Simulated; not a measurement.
# SnAuMgO7SrAl2B2, PBE: a self-consistent calculation at fixed positions

Program: an electronic-structure code (development build), plane waves with its own PAW datasets. The cell is a stack of two films. It was generated, and needn't be a real material.

## Input

Lengths are in Å, energies in eV and positions fractional. Keys for the starting density, mixing and convergence are left out.

```yaml
crystal:
  lattice:
    - [7.971886, -0.149878, -0.059159]
    - [-1.416144, 4.456394, -0.028311]
    - [-0.047974, -0.055961, 6.381996]
  atoms:
    - { symbol: Sn, position: [0.275926, 0.1855, 0.167278] }
    - { symbol: Au, position: [0.640188, 0.368787, 0.233857] }
    - { symbol: Mg, position: [0.549266, 0.821231, 0.033948] }
    - { symbol: O, position: [0.452474, 0.243685, 0.743291] }
    - { symbol: O, position: [0.798509, 0.83225, 0.375637] }
    - { symbol: O, position: [0.764495, 0.185323, 0.621697] }
    - { symbol: O, position: [0.746052, 0.708965, 0.751041] }
    - { symbol: O, position: [0.203608, 0.037408, 0.430043] }
    - { symbol: O, position: [0.148197, 0.882294, 0.86918] }
    - { symbol: O, position: [0.162707, 0.423405, 0.73675] }
    - { symbol: Sr, position: [0.997969, 0.530392, 0.403315] }
    - { symbol: Al, position: [0.659475, 0.355901, 0.792109] }
    - { symbol: Al, position: [0.251648, 0.14967, 0.694037] }
    - { symbol: B, position: [0.138524, 0.594098, 0.903596] }
    - { symbol: B, position: [0.765044, 0.909833, 0.586484] }
kpoints:
  mp_grid: { grid: [3, 4, 3], shift: [0.0, 0.5, 0.0] }
magnetization:
  spin_polarized: false
scf:
  occupations: { method: fermi_dirac }
  lower_state_search: "off"
hamiltonian:
  pseudopotentials: { kind: paw }
  xc: pbe
basis:
  ecutwfc: 420
```

## Result

- Free energy: -30007.6423 eV per cell, -2000.5095 eV per atom (its zero depends on the PAW datasets)
- Energy extrapolated to zero smearing: -30007.6233 eV per cell
- Valence electrons: 107
- k-points at the start of the run: 18
- Spin: not polarised

Electrons near each atom are the smooth valence density's integral over a sphere (radii in Å: Sn 1.40, Au 1.40, Mg 1.40, O 0.95, Sr 1.40, Al 1.40, B 1.15). The spheres may overlap, only waves up to 11 Å⁻¹ are summed, and the values aren't ionic charges.

| Atom | Electrons |
|---|---|
| Sn 1 | 12.57 |
| Au 2 | 17.88 |
| Mg 3 | 8.84 |
| O 4 | 6.01 |
| O 5 | 5.76 |
| O 6 | 6.03 |
| O 7 | 6.00 |
| O 8 | 5.88 |
| O 9 | 5.99 |
| O 10 | 5.98 |
| Sr 11 | 8.12 |
| Al 12 | 5.25 |
| Al 13 | 5.87 |
| B 14 | 4.40 |
| B 15 | 5.33 |

Long-wave Fourier components of the smooth valence density, as its integral over the cell times exp(-iG·r), in electrons:

| h k l | d, Å | Re | Im |
|---|---|---|---|
| 1 0 0 | 7.551 | -8.08 | 4.50 |
| 0 0 1 | 6.381 | -0.30 | -8.81 |
| 1 0 -1 | 4.922 | -20.5 | -16.9 |
| 1 0 1 | 4.827 | -10.5 | -1.65 |
| 1 -1 0 | 4.502 | 7.99 | -21.4 |
| 0 1 0 | 4.428 | -1.18 | -12.9 |
| 2 0 0 | 3.776 | -20.7 | -22.7 |
| 1 -1 1 | 3.690 | -12.4 | -1.91 |
| 0 1 -1 | 3.669 | 10.4 | 1.27 |
| 1 -1 -1 | 3.668 | 16.3 | 5.25 |
| 0 1 1 | 3.608 | -7.71 | 7.49 |
| 2 -1 0 | 3.476 | -10.3 | 0.34 |
| 1 1 0 | 3.376 | -10.9 | 0.21 |
| 2 0 -1 | 3.278 | 11.4 | -9.58 |

This state isn't known to be the ground state.
